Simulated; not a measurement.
# Se2Nd2, RPBE +U: a self-consistent calculation at fixed positions

Program: an electronic-structure code (development build), plane waves with its own PAW datasets. The cell is a slab in vacuum. It was generated, and needn't be a real material.

## Input

Lengths are in Å, energies in eV and positions fractional. Keys for the starting density, mixing and convergence are left out.

```yaml
crystal:
  lattice:
    - [4.305515, 0.0, 0.0]
    - [2.013857, 3.55053, 0.0]
    - [0.0, 0.0, 21.9622688]
  atoms:
    - { symbol: Se, position: [0.583361, 0.616027, 0.38702741], spin: 0.0 }
    - { symbol: Se, position: [0.86752, 0.969196, 0.54108047], spin: 0.0 }
    - { symbol: Nd, position: [0.259272, 0.230558, 0.46184366], spin: 3.0 }
    - { symbol: Nd, position: [0.560193, 0.64205, 0.61297259], spin: -3.0 }
kpoints:
  mp_grid: { grid: [5, 5, 1], shift: [0.5, 0.5, 0.0] }
magnetization:
  spin_polarized: true
scf:
  occupations: { method: fermi_dirac }
hamiltonian:
  pseudopotentials: { kind: paw }
  xc: rpbe
  hubbard:
    projectors: all-electron-ortho-atomic
    sites: [{ species: Nd, l: f, u: 7.93, j: 0.68 }]
efield:
  axis: 3
  dipole_correction: true
basis:
  ecutwfc: 420
```

## Result

- Free energy: -25638.2199 eV per cell, -6409.5550 eV per atom (its zero depends on the PAW datasets)
- Energy extrapolated to zero smearing: -25638.1843 eV per cell
- Valence electrons: 60
- k-points at the start of the run: 13
- Spin: collinear
- Total spin moment of the cell: about -1.9 μB

Electrons near each atom are the smooth valence density's integral over a sphere (radii in Å: Se 1.40, Nd 1.40). The spheres may overlap, only waves up to 11 Å⁻¹ are summed, and the values aren't ionic charges. The spin moments are the program's own, from other spheres that don't overlap.

| Atom | Electrons | Spin moment, μB |
|---|---|---|
| Se 1 | 15.02 | -0.06 |
| Se 2 | 15.28 | 0.00 |
| Nd 3 | 11.46 | 2.94 |
| Nd 4 | 11.76 | -3.91 |

Long-wave Fourier components of the smooth valence density, as the integral over the cell of the density times exp(-iG·r), in electrons:

| h k l | d, Å | Re | Im |
|---|---|---|---|
| 0 0 1 | 21.962 | -51.1 | -0.65 |
| 0 0 2 | 10.981 | 29.3 | 0.83 |
| 0 0 3 | 7.321 | -5.35 | 0.14 |
| 0 0 4 | 5.491 | -10.5 | -2.48 |
| 0 0 5 | 4.393 | 14.0 | 5.45 |
| 1 0 0 | 3.745 | -10.7 | 10.3 |
| 1 0 1 | 3.692 | 4.24 | -3.84 |
| 1 0 -1 | 3.692 | 8.65 | -12.1 |
| 0 0 6 | 3.660 | -7.90 | -7.66 |
| 1 1 0 | 3.617 | 4.60 | -9.48 |
| 1 1 1 | 3.569 | -8.35 | 7.61 |
| 1 1 -1 | 3.569 | 2.07 | 2.58 |
| 0 1 0 | 3.550 | -1.23 | 8.88 |
| 1 0 2 | 3.545 | 8.79 | -4.87 |

A later search on this cell and these settings reached a lower state, so the state above isn't the ground state. An open f shell has many self-consistent states, and a run often ends in a higher one.
